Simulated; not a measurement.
# Sb2Eu2Mn2F2, PBE: a self-consistent calculation at fixed positions

Program: an electronic-structure code (development build), plane waves with its own PAW datasets. The cell is disordered. It was generated, and needn't be a real material.

## Input

Lengths are in Å, energies in eV and positions fractional. Keys for the starting density, mixing and convergence are left out.

```yaml
crystal:
  lattice:
    - [7.037772, 0.627567, -0.146289]
    - [-0.716659, 4.841821, -0.314158]
    - [-0.062362, 0.808501, 5.550076]
  atoms:
    - { symbol: Sb, position: [0.729111, 0.300539, 0.470216] }
    - { symbol: Sb, position: [0.322401, 0.320419, 0.113777] }
    - { symbol: Eu, position: [0.042563, 0.801445, 0.023036] }
    - { symbol: Eu, position: [0.558789, 0.867222, 0.921493] }
    - { symbol: Mn, position: [0.333183, 0.707294, 0.459505] }
    - { symbol: Mn, position: [0.121157, 0.193553, 0.544525] }
    - { symbol: F, position: [0.771291, 0.850443, 0.374603] }
    - { symbol: F, position: [0.473708, 0.369409, 0.714857] }
kpoints:
  mp_grid: { grid: [3, 4, 3], shift: [0.5, 0.5, 0.5] }
magnetization:
  spin_polarized: false
scf:
  occupations: { method: fermi_dirac }
  lower_state_search: "off"
hamiltonian:
  pseudopotentials: { kind: paw }
  xc: pbe
basis:
  ecutwfc: 420
```

## Result

- Free energy: -39898.8024 eV per cell, -4987.3503 eV per atom (its zero depends on the PAW datasets)
- Energy extrapolated to zero smearing: -39897.8019 eV per cell
- Valence electrons: 108
- k-points at the start of the run: 18
- Spin: not polarised

Electrons near each atom are the smooth valence density's integral over a sphere (radii in Å: Sb 1.40, Eu 1.40, Mn 1.40, F 0.96). The spheres may overlap, only waves up to 11 Å⁻¹ are summed, and the values aren't ionic charges.

| Atom | Electrons |
|---|---|
| Sb 1 | 12.89 |
| Sb 2 | 13.13 |
| Eu 3 | 14.70 |
| Eu 4 | 14.73 |
| Mn 5 | 14.02 |
| Mn 6 | 13.98 |
| F 7 | 6.63 |
| F 8 | 6.67 |

Long-wave Fourier components of the smooth valence density, as its integral over the cell times exp(-iG·r), in electrons:

| h k l | d, Å | Re | Im |
|---|---|---|---|
| 1 0 0 | 7.055 | -9.67 | -13.6 |
| 0 0 1 | 5.590 | -8.58 | -4.02 |
| 0 1 0 | 4.881 | 4.74 | 0.94 |
| 1 0 -1 | 4.412 | -0.46 | 2.55 |
| 1 0 1 | 4.351 | -4.87 | -9.80 |
| 1 -1 0 | 4.122 | 9.88 | 7.47 |
| 1 1 0 | 3.914 | 5.68 | 6.11 |
| 0 1 1 | 3.831 | 10.8 | 20.3 |
| 0 1 -1 | 3.540 | 4.11 | 15.0 |
| 2 0 0 | 3.528 | -3.60 | -5.72 |
| 1 -1 -1 | 3.444 | 7.88 | -10.1 |
| 1 1 1 | 3.294 | -11.7 | 19.3 |
| 1 -1 1 | 3.204 | 5.27 | -11.9 |
| 1 1 -1 | 3.125 | -27.1 | 20.3 |

This state isn't known to be the ground state.
